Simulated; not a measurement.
# KTbS2, HSE06: a self-consistent calculation at fixed positions

Program: an electronic-structure code (development build), plane waves with its own PAW datasets. The cell is strained, with displaced atoms. It was generated, and needn't be a real material.

## Input

Lengths are in Å, energies in eV and positions fractional. Keys for the starting density, mixing and convergence are left out.

```yaml
crystal:
  lattice:
    - [4.148802, 0.079857, 0.163611]
    - [-2.005243, 3.443339, -0.138276]
    - [-1.756814, 1.003775, 7.389593]
  atoms:
    - { symbol: K, position: [0.982983, 0.993259, 0.002405] }
    - { symbol: Tb, position: [0.487556, 0.478122, 0.497585], spin: 6.0 }
    - { symbol: S, position: [0.268159, 0.76125, 0.682078] }
    - { symbol: S, position: [0.750072, 0.223105, 0.295782] }
kpoints:
  mp_grid: { grid: [5, 5, 3], shift: [0, 0, 0] }
magnetization:
  spin_polarized: true
scf:
  occupations: { method: gaussian, width: 0.1109 }
hamiltonian:
  pseudopotentials: { kind: paw }
  xc: hse06
basis:
  ecutwfc: 420
```

## Result

- Free energy: -13297.0378 eV per cell, -3324.2595 eV per atom (its zero depends on the PAW datasets)
- Energy extrapolated to zero smearing: -13297.0378 eV per cell
- Valence electrons: 40
- k-points at the start of the run: 38
- Spin: collinear
- Total spin moment of the cell: about 6.0 μB

Electrons near each atom are the smooth valence density's integral over a sphere (radii in Å: K 1.40, Tb 1.40, S 1.32). The spheres may overlap, only waves up to 11 Å⁻¹ are summed, and the values aren't ionic charges. The spin moments are the program's own, from other spheres that don't overlap.

| Atom | Electrons | Spin moment, μB |
|---|---|---|
| K 1 | 7.84 | 0.00 |
| Tb 2 | 16.68 | 5.95 |
| S 3 | 5.47 | -0.02 |
| S 4 | 5.42 | -0.02 |

Long-wave Fourier components of the smooth valence density, as its integral over the cell times exp(-iG·r), in electrons:

| h k l | d, Å | Re | Im |
|---|---|---|---|
| 0 0 1 | 7.470 | -12.9 | -0.67 |
| 0 0 2 | 3.735 | 13.6 | -0.56 |
| 1 0 0 | 3.605 | -7.53 | -0.37 |
| 0 1 0 | 3.457 | -6.00 | -1.45 |
| 1 -1 0 | 3.418 | 11.5 | 0.34 |
| 1 -1 -1 | 3.408 | -4.91 | 1.02 |
| 1 0 -1 | 3.395 | 12.1 | 2.25 |
| 0 1 1 | 3.292 | 11.5 | 1.29 |
| 1 0 1 | 3.116 | 22.6 | 1.65 |
| 0 1 -1 | 3.002 | 21.3 | 1.58 |
| 1 -1 1 | 2.876 | -4.21 | 0.65 |
| 1 -1 -2 | 2.858 | 19.5 | -1.50 |
| 1 0 -2 | 2.748 | -2.97 | -0.52 |
| 0 1 2 | 2.704 | -3.43 | -1.25 |

This state isn't known to be the ground state. A hybrid can settle in a wrong state on a partly filled d or f shell, so these values are doubtful.
